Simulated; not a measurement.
# VSr7F16, PBE +U: a self-consistent calculation at fixed positions

Program: an electronic-structure code (development build), plane waves with its own PAW datasets. The cell is a crystal's, with a point defect. It was generated, and needn't be a real material.

## Input

Lengths are in Å, energies in eV and positions fractional. Keys for the starting density, mixing and convergence are left out.

```yaml
crystal:
  lattice:
    - [0.0, 5.77479145, 5.77479145]
    - [5.77479145, 0.0, 5.77479145]
    - [5.77479145, 5.77479145, 0.0]
  atoms:
    - { symbol: V, position: [0.0, 0.0, 0.0], spin: 3.0 }
    - { symbol: Sr, position: [0.0, 0.0, 0.5] }
    - { symbol: Sr, position: [0.0, 0.5, 0.0] }
    - { symbol: Sr, position: [0.0, 0.5, 0.5] }
    - { symbol: Sr, position: [0.5, 0.0, 0.0] }
    - { symbol: Sr, position: [0.5, 0.0, 0.5] }
    - { symbol: Sr, position: [0.5, 0.5, 0.0] }
    - { symbol: Sr, position: [0.5, 0.5, 0.5] }
    - { symbol: F, position: [0.12998579, 0.12998579, 0.12998579] }
    - { symbol: F, position: [0.12998579, 0.12998579, 0.610042631] }
    - { symbol: F, position: [0.12998579, 0.610042631, 0.12998579] }
    - { symbol: F, position: [0.125, 0.625, 0.625] }
    - { symbol: F, position: [0.610042631, 0.12998579, 0.12998579] }
    - { symbol: F, position: [0.625, 0.125, 0.625] }
    - { symbol: F, position: [0.625, 0.625, 0.125] }
    - { symbol: F, position: [0.625, 0.625, 0.625] }
    - { symbol: F, position: [0.375, 0.375, 0.375] }
    - { symbol: F, position: [0.375, 0.375, 0.875] }
    - { symbol: F, position: [0.375, 0.875, 0.375] }
    - { symbol: F, position: [0.389957369, 0.87001421, 0.87001421] }
    - { symbol: F, position: [0.875, 0.375, 0.375] }
    - { symbol: F, position: [0.87001421, 0.389957369, 0.87001421] }
    - { symbol: F, position: [0.87001421, 0.87001421, 0.389957369] }
    - { symbol: F, position: [0.87001421, 0.87001421, 0.87001421] }
kpoints:
  mp_grid: { grid: [3, 3, 3], shift: [0.0, 0.0, 0.0] }
magnetization:
  spin_polarized: true
scf:
  occupations: { method: gaussian, width: 0.0499 }
hamiltonian:
  pseudopotentials: { kind: paw }
  xc: pbe
  hubbard:
    projectors: all-electron-ortho-atomic
    sites: [{ species: V, l: d, u_eff: 5.24 }]
basis:
  ecutwfc: 420
```

## Result

- Free energy: -40697.9927 eV per cell, -1695.7497 eV per atom (its zero depends on the PAW datasets)
- Energy extrapolated to zero smearing: -40697.9927 eV per cell
- Valence electrons: 195
- k-points at the start of the run: 14 (the crystal's symmetry wasn't imposed)
- Spin: collinear
- Total spin moment of the cell: about 3.0 μB

Electrons near each atom are the smooth valence density's integral over a sphere (radii in Å: V 1.40, Sr 1.40, F 0.96). The spheres may overlap, only waves up to 11 Å⁻¹ are summed, and the values aren't ionic charges. The spin moments are the program's own, from other spheres that don't overlap.

| Atom | Electrons | Spin moment, μB |
|---|---|---|
| V 1 | 11.20 | 2.65 |
| Sr 2 | 8.09 | 0.00 |
| Sr 3 | 8.09 | 0.00 |
| Sr 4 | 8.09 | 0.00 |
| Sr 5 | 8.09 | 0.00 |
| Sr 6 | 8.09 | 0.00 |
| Sr 7 | 8.09 | 0.00 |
| Sr 8 | 8.07 | 0.00 |
| F 9 | 6.71 | 0.00 |
| F 10 | 6.72 | 0.01 |
| F 11 | 6.71 | 0.00 |
| F 12 | 6.73 | 0.00 |
| F 13 | 6.71 | 0.00 |
| F 14 | 6.73 | 0.00 |
| F 15 | 6.73 | 0.00 |
| F 16 | 6.73 | 0.00 |
| F 17 | 6.73 | 0.00 |
| F 18 | 6.73 | 0.00 |
| F 19 | 6.73 | 0.00 |
| F 20 | 6.71 | 0.00 |
| F 21 | 6.73 | 0.00 |
| F 22 | 6.71 | 0.00 |
| F 23 | 6.72 | 0.01 |
| F 24 | 6.71 | 0.00 |

Eigenvalues of the Hubbard occupation matrices (spin up; spin down):

- V 1 3d: 0.04 0.04 1.00 1.00 1.00; 0.01 0.01 0.03 0.03 0.03

Long-wave Fourier components of the smooth valence density, as its integral over the cell times exp(-iG·r), in electrons:

| h k l | d, Å | Re | Im |
|---|---|---|---|
| 1 1 1 | 6.668 | 1.38 | 0.00 |
| 0 1 0 | 6.668 | 1.38 | 0.00 |
| 1 0 0 | 6.668 | 1.38 | 0.00 |
| 0 0 1 | 6.668 | 1.36 | 0.00 |
| 0 1 1 | 5.775 | -0.12 | 0.00 |
| 1 0 1 | 5.775 | -0.12 | 0.00 |
| 1 1 0 | 5.775 | -0.12 | 0.00 |
| 0 1 -1 | 4.083 | 3.59 | 0.00 |
| 1 0 -1 | 4.083 | 3.59 | 0.00 |
| 1 1 2 | 4.083 | 3.59 | 0.00 |
| 1 2 1 | 4.083 | 3.62 | 0.00 |
| 1 -1 0 | 4.083 | 3.62 | 0.00 |
| 2 1 1 | 4.083 | 3.62 | 0.00 |
| 1 2 2 | 3.482 | 3.16 | 0.00 |

This state isn't known to be the ground state.
